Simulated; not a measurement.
# Mg2TlLi, r2SCAN: a self-consistent calculation at fixed positions

Program: an electronic-structure code (development build), plane waves with its own PAW datasets. The cell is a known structure type with other elements put in, at an estimated volume, with no exact symmetry. It was generated, and needn't be a real material.

## Input

Lengths are in Å, energies in eV and positions fractional. Keys for the starting density, mixing and convergence are left out.

```yaml
crystal:
  lattice:
    - [-0.01316733, 3.42716017, 3.41671234]
    - [3.45009697, 0.0102187, 3.39332631]
    - [3.48207965, 3.43575682, -0.02176398]
  atoms:
    - { symbol: Mg, position: [0.261228, 0.245743, 0.262728] }
    - { symbol: Mg, position: [0.750169, 0.738097, 0.746823] }
    - { symbol: Tl, position: [0.013432, 0.9826, 0.006258] }
    - { symbol: Li, position: [0.514147, 0.497883, 0.507759] }
kpoints:
  mp_grid: { grid: [5, 5, 5], shift: [0.0, 0.0, 0.5] }
magnetization:
  spin_polarized: false
scf:
  occupations: { method: fermi_dirac, width: 0.0234 }
  lower_state_search: "off"
hamiltonian:
  pseudopotentials: { kind: paw }
  xc: r2scan
basis:
  ecutwfc: 500
```

## Result

- Free energy: -15517.0959 eV per cell, -3879.2740 eV per atom (its zero depends on the PAW datasets)
- Energy extrapolated to zero smearing: -15517.0951 eV per cell
- Valence electrons: 36
- k-points at the start of the run: 63
- Spin: not polarised

Electrons near each atom are the smooth valence density's integral over a sphere (radii in Å: Mg 1.40, Tl 1.40, Li 1.40). The spheres may overlap, only waves up to 11 Å⁻¹ are summed, and the values aren't ionic charges.

| Atom | Electrons |
|---|---|
| Mg 1 | 8.87 |
| Mg 2 | 8.87 |
| Tl 3 | 11.47 |
| Li 4 | 2.60 |

Long-wave Fourier components of the smooth valence density, as its integral over the cell times exp(-iG·r), in electrons:

| h k l | d, Å | Re | Im |
|---|---|---|---|
| 0 0 1 | 3.994 | 6.03 | -0.22 |
| 1 0 0 | 3.981 | 6.26 | -0.55 |
| 1 1 1 | 3.960 | 8.55 | 0.12 |
| 0 1 0 | 3.945 | 6.34 | 0.93 |
| 0 1 1 | 3.472 | -4.99 | 0.18 |
| 1 0 1 | 3.426 | -5.04 | -0.28 |
| 1 1 0 | 3.416 | -5.03 | -0.18 |
| 1 0 -1 | 2.451 | 19.7 | -0.38 |
| 1 1 2 | 2.446 | 19.5 | -1.13 |
| 1 -1 0 | 2.432 | 19.4 | -2.27 |
| 2 1 1 | 2.420 | 19.3 | -1.49 |
| 1 2 1 | 2.419 | 19.4 | 0.76 |
| 0 1 -1 | 2.418 | 19.4 | 1.89 |
| 0 1 2 | 2.099 | 4.00 | 0.24 |

This state isn't known to be the ground state.
